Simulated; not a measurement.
# Cl6BeCs2, a composed functional: a self-consistent calculation at fixed positions

Program: an electronic-structure code (development build), plane waves with its own PAW datasets. The cell is a known structure type with other elements put in, at an estimated volume. It was generated, and needn't be a real material.

## Input

Lengths are in Å, energies in eV and positions fractional. Keys for the starting density, mixing and convergence are left out.

```yaml
crystal:
  lattice:
    - [7.375041, 0.0, 0.0]
    - [-3.687521, 6.386974, 0.0]
    - [0.0, 0.0, 5.979228]
  atoms:
    - { symbol: Cl, position: [0.17, 0.83, 0.25] }
    - { symbol: Cl, position: [0.17, 0.34, 0.25] }
    - { symbol: Cl, position: [0.66, 0.83, 0.25] }
    - { symbol: Cl, position: [0.83, 0.17, 0.75] }
    - { symbol: Cl, position: [0.34, 0.17, 0.75] }
    - { symbol: Cl, position: [0.83, 0.66, 0.75] }
    - { symbol: Be, position: [0.0, 0.0, 0.0] }
    - { symbol: Cs, position: [0.6667, 0.3333, 0.25] }
    - { symbol: Cs, position: [0.3333, 0.6667, 0.75] }
kpoints:
  mp_grid: { grid: [3, 3, 3], shift: [0.0, 0.0, 0.5] }
magnetization:
  spin_polarized: false
scf:
  occupations: { method: fermi_dirac }
  lower_state_search: "off"
hamiltonian:
  pseudopotentials: { kind: paw }
  xc: { exchange: { rpbe: 0.17, slater: 0.83 }, correlation: lyp }
basis:
  ecutwfc: 420
```

## Result

- Free energy: -17271.2544 eV per cell, -1919.0283 eV per atom (its zero depends on the PAW datasets)
- Energy extrapolated to zero smearing: -17271.0341 eV per cell
- Valence electrons: 62
- k-points at the start of the run: 10
- Spin: not polarised

Electrons near each atom are the smooth valence density's integral over a sphere (radii in Å: Cl 1.28, Be 1.31, Cs 1.40). The spheres may overlap, only waves up to 11 Å⁻¹ are summed, and the values aren't ionic charges.

| Atom | Electrons |
|---|---|
| Cl 1 | 5.99 |
| Cl 2 | 5.99 |
| Cl 3 | 5.99 |
| Cl 4 | 5.99 |
| Cl 5 | 5.99 |
| Cl 6 | 5.99 |
| Be 7 | 0.97 |
| Cs 8 | 6.64 |
| Cs 9 | 6.64 |

Long-wave Fourier components of the smooth valence density, as its integral over the cell times exp(-iG·r), in electrons:

| h k l | d, Å | Re | Im |
|---|---|---|---|
| 0 1 0 | 6.387 | -0.30 | 0.00 |
| 1 0 0 | 6.387 | -0.30 | 0.00 |
| 1 -1 0 | 6.387 | -0.30 | 0.00 |
| 0 0 1 | 5.979 | 1.20 | 0.00 |
| 0 1 1 | 4.365 | 1.04 | 0.00 |
| 0 1 -1 | 4.365 | 0.43 | 0.00 |
| 1 0 1 | 4.365 | 0.43 | 0.00 |
| 1 0 -1 | 4.365 | 1.04 | 0.00 |
| 1 -1 1 | 4.365 | 1.04 | 0.00 |
| 1 -1 -1 | 4.365 | 0.43 | 0.00 |
| 1 1 0 | 3.688 | 0.13 | 0.00 |
| 1 -2 0 | 3.688 | 0.13 | 0.00 |
| 2 -1 0 | 3.688 | 0.13 | 0.00 |
| 0 2 0 | 3.193 | -14.2 | 0.00 |

This state isn't known to be the ground state.
